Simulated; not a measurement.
# Zr4Ru8, a composed functional: a self-consistent calculation at fixed positions

Program: an electronic-structure code (development build), plane waves with its own PAW datasets. The cell is a slab in vacuum. It was generated, and needn't be a real material.

## Input

Lengths are in Å, energies in eV and positions fractional. Keys for the starting density, mixing and convergence are left out.

```yaml
crystal:
  lattice:
    - [5.080658, 0.0, 0.0]
    - [-0.108904, 8.270659, 0.0]
    - [0.0, 0.0, 16.287825]
  atoms:
    - { symbol: Zr, position: [0.238785, 0.046683, 0.227457] }
    - { symbol: Zr, position: [0.251954, 0.553799, 0.049491] }
    - { symbol: Zr, position: [0.245454, 0.439695, 0.225261] }
    - { symbol: Zr, position: [0.25644, 0.950469, 0.045367] }
    - { symbol: Ru, position: [0.502842, 0.246542, 0.088414] }
    - { symbol: Ru, position: [0.49857, 0.752327, 0.18029] }
    - { symbol: Ru, position: [0.759194, 0.242452, 0.227028] }
    - { symbol: Ru, position: [0.999391, 0.754757, 0.181699] }
    - { symbol: Ru, position: [0.986403, 0.241362, 0.092482] }
    - { symbol: Ru, position: [0.742981, 0.749783, 0.046255] }
    - { symbol: Ru, position: [0.747582, 0.002694, 0.1401] }
    - { symbol: Ru, position: [0.756843, 0.502155, 0.133578] }
kpoints:
  mp_grid: { grid: [4, 2, 1], shift: [0.5, 0.0, 0.0] }
magnetization:
  spin_polarized: false
scf:
  occupations: { method: fermi_dirac }
  lower_state_search: "off"
hamiltonian:
  pseudopotentials: { kind: paw }
  xc: { exchange: r2scan, correlation: pbe }
basis:
  ecutwfc: 500
```

## Result

- Free energy: -63888.6250 eV per cell, -5324.0521 eV per atom (its zero depends on the PAW datasets)
- Energy extrapolated to zero smearing: -63888.3877 eV per cell
- Valence electrons: 176
- k-points at the start of the run: 4
- Spin: not polarised

Electrons near each atom are the smooth valence density's integral over a sphere (radii in Å: Zr 1.40, Ru 1.40). The spheres may overlap, only waves up to 11 Å⁻¹ are summed, and the values aren't ionic charges.

| Atom | Electrons |
|---|---|
| Zr 1 | 9.93 |
| Zr 2 | 9.92 |
| Zr 3 | 9.88 |
| Zr 4 | 9.90 |
| Ru 5 | 15.35 |
| Ru 6 | 15.39 |
| Ru 7 | 15.30 |
| Ru 8 | 15.38 |
| Ru 9 | 15.45 |
| Ru 10 | 15.27 |
| Ru 11 | 15.59 |
| Ru 12 | 15.43 |

Long-wave Fourier components of the smooth valence density, as its integral over the cell times exp(-iG·r), in electrons:

| h k l | d, Å | Re | Im |
|---|---|---|---|
| 0 0 1 | 16.288 | 103 | -119 |
| 0 1 0 | 8.271 | 2.85 | -0.24 |
| 0 0 2 | 8.144 | -15.8 | -110 |
| 0 1 1 | 7.374 | -3.37 | 2.43 |
| 0 1 -1 | 7.374 | 5.16 | 7.15 |
| 0 1 2 | 5.803 | -0.53 | 5.41 |
| 0 1 -2 | 5.803 | -2.96 | 7.33 |
| 0 0 3 | 5.429 | -46.5 | -30.1 |
| 1 0 0 | 5.080 | 0.93 | 18.7 |
| 1 0 1 | 4.850 | 13.7 | 11.2 |
| 1 0 -1 | 4.850 | -15.4 | 15.0 |
| 0 1 3 | 4.539 | -2.28 | 0.16 |
| 0 1 -3 | 4.539 | 0.16 | -3.38 |
| 1 -1 0 | 4.354 | -1.17 | 1.97 |

This state isn't known to be the ground state.
